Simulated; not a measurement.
# Pd2Al2Lu, r2SCAN: a self-consistent calculation at fixed positions

Program: an electronic-structure code (development build), plane waves with its own PAW datasets. The cell is a known structure type with other elements put in, then strained and with its atoms displaced. It was generated, and needn't be a real material.

## Input

Lengths are in Å, energies in eV and positions fractional. Keys for the starting density, mixing and convergence are left out.

```yaml
crystal:
  lattice:
    - [-0.015607, 3.943692, -0.014656]
    - [3.929184, -0.015607, -0.034406]
    - [1.998229, 1.981695, -4.683349]
  atoms:
    - { symbol: Pd, position: [0.785678, 0.268807, 0.485387] }
    - { symbol: Pd, position: [0.230056, 0.739735, 0.498966] }
    - { symbol: Al, position: [0.368767, 0.360667, 0.233982] }
    - { symbol: Al, position: [0.641989, 0.629459, 0.750792] }
    - { symbol: Lu, position: [0.000903, 0.963978, 0.014711] }
kpoints:
  mp_grid: { grid: [5, 5, 4], shift: [0.5, 0.5, 0.5] }
magnetization:
  spin_polarized: false
scf:
  occupations: { method: fermi_dirac }
  lower_state_search: "off"
hamiltonian:
  pseudopotentials: { kind: paw }
  xc: r2scan
basis:
  ecutwfc: 500
```

## Result

- Free energy: -29797.3462 eV per cell, -5959.4692 eV per atom (its zero depends on the PAW datasets)
- Energy extrapolated to zero smearing: -29797.2990 eV per cell
- Valence electrons: 67
- k-points at the start of the run: 50
- Spin: not polarised

Electrons near each atom are the smooth valence density's integral over a sphere (radii in Å: Pd 1.40, Al 1.40, Lu 1.40). The spheres may overlap, only waves up to 11 Å⁻¹ are summed, and the values aren't ionic charges.

| Atom | Electrons |
|---|---|
| Pd 1 | 18.00 |
| Pd 2 | 17.99 |
| Al 3 | 3.34 |
| Al 4 | 3.28 |
| Lu 5 | 23.01 |

Long-wave Fourier components of the smooth valence density, as its integral over the cell times exp(-iG·r), in electrons:

| h k l | d, Å | Re | Im |
|---|---|---|---|
| 0 0 1 | 4.658 | -8.66 | -3.39 |
| 0 1 1 | 3.643 | 18.5 | 2.45 |
| 1 0 1 | 3.642 | 13.7 | -1.89 |
| 1 0 0 | 3.622 | 22.3 | -0.30 |
| 0 1 0 | 3.597 | 14.7 | 4.29 |
| 1 -1 0 | 2.794 | -5.14 | -3.34 |
| 1 1 1 | 2.772 | -4.34 | 2.71 |
| 0 1 2 | 2.458 | 15.1 | 0.64 |
| 1 0 2 | 2.449 | 16.6 | -2.75 |
| 1 0 -1 | 2.431 | 10.9 | 1.69 |
| 0 1 -1 | 2.416 | 16.7 | 4.47 |
| 1 -1 -1 | 2.404 | 33.2 | -3.37 |
| 1 1 2 | 2.401 | 33.3 | 0.93 |
| 1 -1 1 | 2.389 | 32.6 | -4.16 |

This state isn't known to be the ground state.
